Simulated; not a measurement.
# O6Nb2Tl2, PBE +U: a self-consistent calculation at fixed positions

Program: an electronic-structure code (development build), plane waves with its own PAW datasets. The cell is a known structure type with other elements put in, then strained and with its atoms displaced. It was generated, and needn't be a real material.

## Input

Lengths are in Å, energies in eV and positions fractional. Keys for the starting density, mixing and convergence are left out.

```yaml
crystal:
  lattice:
    - [2.773779, 4.806625, 0.000639]
    - [-2.777381, 4.808705, 0.00366]
    - [-2.778728, 1.605685, 4.683173]
  atoms:
    - { symbol: O, position: [0.666399, 0.075817, 0.761258] }
    - { symbol: O, position: [0.245031, 0.920142, 0.750403] }
    - { symbol: O, position: [0.835793, 0.49848, 0.747361] }
    - { symbol: O, position: [0.745044, 0.087596, 0.255097] }
    - { symbol: O, position: [0.336898, 0.91824, 0.252178] }
    - { symbol: O, position: [0.165432, 0.495167, 0.255173] }
    - { symbol: Nb, position: [0.003308, 0.002022, 0.993573] }
    - { symbol: Nb, position: [0.497169, 0.005415, 0.498323] }
    - { symbol: Tl, position: [0.249578, 0.487219, 0.752834] }
    - { symbol: Tl, position: [0.747413, 0.501465, 0.244801] }
kpoints:
  mp_grid: { grid: [4, 5, 4], shift: [0.5, 0.0, 0.5] }
magnetization:
  spin_polarized: false
scf:
  occupations: { method: fermi_dirac }
  lower_state_search: "off"
hamiltonian:
  pseudopotentials: { kind: paw }
  xc: pbe
  hubbard:
    projectors: all-electron-ortho-atomic
    sites: [{ species: Nb, l: d, u_eff: 0.83 }]
basis:
  ecutwfc: 420
```

## Result

- Free energy: -35398.2301 eV per cell, -3539.8230 eV per atom (its zero depends on the PAW datasets)
- Energy extrapolated to zero smearing: -35398.1846 eV per cell
- Valence electrons: 88
- k-points at the start of the run: 40
- Spin: not polarised

Electrons near each atom are the smooth valence density's integral over a sphere (radii in Å: O 0.95, Nb 1.40, Tl 1.40). The spheres may overlap, only waves up to 11 Å⁻¹ are summed, and the values aren't ionic charges.

| Atom | Electrons |
|---|---|
| O 1 | 5.73 |
| O 2 | 5.74 |
| O 3 | 5.73 |
| O 4 | 5.72 |
| O 5 | 5.72 |
| O 6 | 5.73 |
| Nb 7 | 11.69 |
| Nb 8 | 11.77 |
| Tl 9 | 11.40 |
| Tl 10 | 11.40 |

Eigenvalues of the Hubbard occupation matrices (for one spin):

- Nb 7 4d: 0.28 0.30 0.31 0.34 0.34
- Nb 8 4d: 0.28 0.30 0.30 0.34 0.35

Long-wave Fourier components of the smooth valence density, as its integral over the cell times exp(-iG·r), in electrons:

| h k l | d, Å | Re | Im |
|---|---|---|---|
| 0 0 1 | 4.681 | 0.36 | 0.27 |
| 0 1 1 | 4.552 | 0.35 | 0.58 |
| 1 1 0 | 4.547 | -1.33 | -0.23 |
| 1 0 0 | 4.546 | -0.14 | -0.32 |
| 1 1 1 | 3.969 | 6.68 | -0.56 |
| 1 0 -1 | 3.967 | 6.32 | -0.70 |
| 0 1 0 | 3.965 | 6.88 | -1.27 |
| 0 1 2 | 2.837 | 19.4 | 1.98 |
| 1 0 1 | 2.834 | 19.0 | 1.15 |
| 1 1 -1 | 2.834 | 19.2 | -0.11 |
| 1 2 1 | 2.777 | 14.1 | 0.57 |
| 1 -1 -1 | 2.776 | 14.5 | -0.83 |
| 2 1 0 | 2.775 | 14.4 | 0.13 |
| 1 1 2 | 2.426 | -0.66 | 0.34 |

This state isn't known to be the ground state.
